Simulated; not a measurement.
# Ba2S4, r2SCAN with spin-orbit coupling: a self-consistent calculation at fixed positions

Program: an electronic-structure code (development build), plane waves with its own PAW datasets. The cell is strained, with displaced atoms. It was generated, and needn't be a real material.

## Input

Lengths are in Å, energies in eV and positions fractional. Keys for the starting density, mixing and convergence are left out.

```yaml
crystal:
  lattice:
    - [0.046151, 4.479759, 0.021121]
    - [4.506787, -2.194571, 0.147604]
    - [-0.612769, 2.200923, -7.613258]
  atoms:
    - { symbol: Ba, position: [0.193911, 0.706456, 0.739737] }
    - { symbol: Ba, position: [0.899509, 0.314452, 0.252459] }
    - { symbol: S, position: [0.519197, 0.298175, 0.976703] }
    - { symbol: S, position: [0.196216, 0.169437, 0.510123] }
    - { symbol: S, position: [0.47851, 0.689367, 0.0463] }
    - { symbol: S, position: [0.790267, 0.782261, 0.508418] }
kpoints:
  mp_grid: { grid: [5, 4, 3], shift: [0.0, 0.0, 0.0] }
magnetization:
  noncollinear: true
  spin_orbit: true
scf:
  occupations: { method: fermi_dirac }
hamiltonian:
  pseudopotentials: { kind: paw_fr }
  xc: r2scan
basis:
  ecutwfc: 500
```

## Result

- Free energy: -15532.6589 eV per cell, -2588.7765 eV per atom (its zero depends on the PAW datasets)
- Energy extrapolated to zero smearing: -15532.6588 eV per cell
- Valence electrons: 44
- k-points at the start of the run: 31
- Spin: spinor wavefunctions, with every site's spin moment under 0.01 μB

Electrons near each atom are the smooth valence density's integral over a sphere (radii in Å: Ba 1.40, S 1.32). The spheres may overlap, only waves up to 11 Å⁻¹ are summed, and the values aren't ionic charges.

| Atom | Electrons |
|---|---|
| Ba 1 | 7.45 |
| Ba 2 | 7.45 |
| S 3 | 5.60 |
| S 4 | 5.59 |
| S 5 | 5.62 |
| S 6 | 5.65 |

Long-wave Fourier components of the smooth valence density, as its integral over the cell times exp(-iG·r), in electrons:

| h k l | d, Å | Re | Im |
|---|---|---|---|
| 0 0 1 | 7.597 | -0.88 | -0.15 |
| 0 1 0 | 4.500 | -3.83 | 0.57 |
| 0 1 -1 | 4.089 | 3.41 | -1.96 |
| 1 0 0 | 3.965 | 0.63 | -1.77 |
| 1 -1 1 | 3.892 | -0.79 | 0.23 |
| 1 0 1 | 3.848 | -1.88 | -1.55 |
| 1 -1 0 | 3.808 | -0.52 | 1.30 |
| 0 0 2 | 3.798 | 3.87 | -2.29 |
| 0 1 1 | 3.686 | -12.0 | 0.16 |
| 1 0 -1 | 3.256 | -13.5 | 1.35 |
| 1 -1 2 | 3.199 | 16.1 | -3.19 |
| 0 1 -2 | 3.087 | -0.07 | -0.40 |
| 1 0 2 | 3.070 | -8.18 | 1.74 |
| 1 -1 -1 | 3.063 | -7.29 | 0.74 |

This state isn't known to be the ground state.
